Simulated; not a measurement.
# GaKO2, LDA with spin-orbit coupling: a self-consistent calculation at fixed positions

Program: an electronic-structure code (development build), plane waves with its own PAW datasets. The cell is a known structure type with other elements put in, at an estimated volume, with no exact symmetry. It was generated, and needn't be a real material.

## Input

Lengths are in Å, energies in eV and positions fractional. Keys for the starting density, mixing and convergence are left out.

```yaml
crystal:
  lattice:
    - [3.32053699, -0.03862492, -0.04100716]
    - [-1.69371877, 2.88598641, 0.01851232]
    - [-1.74615419, 0.97067948, 6.06849426]
  atoms:
    - { symbol: Ga, position: [0.49889, 0.492222, 0.501668] }
    - { symbol: K, position: [0.988931, 0.986189, 0.991988] }
    - { symbol: O, position: [0.22276, 0.765539, 0.66849] }
    - { symbol: O, position: [0.77603, 0.235636, 0.332399] }
kpoints:
  mp_grid: { grid: [6, 6, 3], shift: [0.5, 0.5, 0.0] }
magnetization:
  noncollinear: true
  spin_orbit: true
scf:
  occupations: { method: methfessel_paxton, width: 0.0554 }
hamiltonian:
  pseudopotentials: { kind: paw_fr }
  xc: lda
basis:
  ecutwfc: 420
```

## Result

- Free energy: -6315.2489 eV per cell, -1578.8122 eV per atom (its zero depends on the PAW datasets)
- Energy extrapolated to zero smearing: -6315.2489 eV per cell
- Valence electrons: 34
- k-points at the start of the run: 54
- Spin: spinor wavefunctions, with every site's spin moment under 0.01 μB

Electrons near each atom are the smooth valence density's integral over a sphere (radii in Å: Ga 1.40, K 1.40, O 0.95). The spheres may overlap, only waves up to 11 Å⁻¹ are summed, and the values aren't ionic charges.

| Atom | Electrons |
|---|---|
| Ga 1 | 11.99 |
| K 2 | 7.91 |
| O 3 | 5.56 |
| O 4 | 5.55 |

Long-wave Fourier components of the smooth valence density, as the integral over the cell of the density times exp(-iG·r), in electrons:

| h k l | d, Å | Re | Im |
|---|---|---|---|
| 0 0 1 | 6.047 | -9.67 | 0.51 |
| 0 0 2 | 3.024 | 9.31 | 0.35 |
| 1 -1 -1 | 2.875 | -1.72 | -0.03 |
| 0 1 0 | 2.832 | -3.11 | -0.01 |
| 1 0 0 | 2.800 | -2.50 | 0.27 |
| 1 -1 0 | 2.747 | 5.00 | -0.50 |
| 0 1 1 | 2.732 | 5.40 | 1.01 |
| 1 0 -1 | 2.731 | 5.21 | 0.18 |
| 1 -1 -2 | 2.468 | 17.7 | -0.57 |
| 0 1 -1 | 2.425 | 18.1 | 0.61 |
| 1 0 1 | 2.386 | 17.5 | 0.44 |
| 1 0 -2 | 2.263 | 1.23 | -0.27 |
| 0 1 2 | 2.247 | 1.44 | 0.40 |
| 1 -1 1 | 2.244 | 0.79 | 0.53 |

This state isn't known to be the ground state.
